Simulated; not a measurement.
# TbCO6H5, r2SCAN: a self-consistent calculation at fixed positions

Program: an electronic-structure code (development build), plane waves with its own PAW datasets. The system is an isolated atom, molecule or cluster in a periodic box.

## Input

Lengths are in Å, energies in eV and positions fractional. Keys for the starting density, mixing and convergence are left out.

```yaml
crystal:
  lattice:
    - [12.783854, 0.0, 0.0]
    - [0.0, 12.57913, 0.0]
    - [0.0, 0.0, 12.866294]
  atoms:
    - { symbol: Tb, position: [0.461263232, 0.530839203, 0.495676356] }
    - { symbol: C, position: [0.614049701, 0.449813276, 0.628442638] }
    - { symbol: O, position: [0.679342492, 0.416490014, 0.681397097] }
    - { symbol: O, position: [0.333313859, 0.428658599, 0.586191903] }
    - { symbol: H, position: [0.320657508, 0.356467437, 0.556511122] }
    - { symbol: O, position: [0.331892808, 0.599168322, 0.384249548] }
    - { symbol: H, position: [0.32096914, 0.555713721, 0.318602903] }
    - { symbol: O, position: [0.592354323, 0.631690903, 0.406990681] }
    - { symbol: H, position: [0.626177694, 0.595599392, 0.350283589] }
    - { symbol: O, position: [0.491582154, 0.386145213, 0.378936675] }
    - { symbol: H, position: [0.450739597, 0.325876169, 0.390588209] }
    - { symbol: O, position: [0.433733646, 0.674123831, 0.611973291] }
    - { symbol: H, position: [0.380320096, 0.660150154, 0.667368084] }
kpoints:
  mp_grid: { grid: [1, 1, 1], shift: [0.0, 0.0, 0.0] }
magnetization:
  spin_polarized: false
scf:
  occupations: { method: fermi_dirac }
  lower_state_search: standard
hamiltonian:
  pseudopotentials: { kind: paw }
  xc: r2scan
basis:
  ecutwfc: 500
```

## Result

- Free energy: -13688.9026 eV per cell, -1052.9925 eV per atom (its zero depends on the PAW datasets)
- Energy extrapolated to zero smearing: -13688.6882 eV per cell
- Valence electrons: 64
- k-points at the start of the run: 1
- Spin: not polarised

Electrons near each atom are the smooth valence density's integral over a sphere (radii in Å: Tb 1.40, C 1.06, O 0.95, H 0.66). The spheres may overlap, only waves up to 11 Å⁻¹ are summed, and the values aren't ionic charges.

| Atom | Electrons |
|---|---|
| Tb 1 | 16.58 |
| C 2 | 4.60 |
| O 3 | 5.94 |
| O 4 | 5.67 |
| H 5 | 0.98 |
| O 6 | 5.64 |
| H 7 | 0.93 |
| O 8 | 5.70 |
| H 9 | 1.07 |
| O 10 | 5.75 |
| H 11 | 1.15 |
| O 12 | 5.66 |
| H 13 | 0.96 |

Long-wave Fourier components of the smooth valence density, as its integral over the cell times exp(-iG·r), in electrons:

| h k l | d, Å | Re | Im |
|---|---|---|---|
| 0 0 1 | 12.866 | -49.8 | 2.04 |
| 1 0 0 | 12.784 | -48.4 | -8.35 |
| 0 1 0 | 12.579 | -51.1 | 6.33 |
| 1 0 1 | 9.069 | 35.2 | 9.90 |
| 1 0 -1 | 9.069 | 42.8 | 8.50 |
| 0 1 1 | 8.995 | 43.5 | -7.96 |
| 0 1 -1 | 8.995 | 37.0 | -4.74 |
| 1 1 0 | 8.966 | 42.6 | 0.29 |
| 1 -1 0 | 8.966 | 34.3 | 12.8 |
| 1 1 1 | 7.356 | -28.3 | 0.29 |
| 1 1 -1 | 7.356 | -38.0 | -3.65 |
| 1 -1 1 | 7.356 | -26.3 | -17.0 |
| 1 -1 -1 | 7.356 | -33.4 | -9.85 |
| 0 0 2 | 6.433 | 19.0 | 0.31 |

This state isn't known to be the ground state.
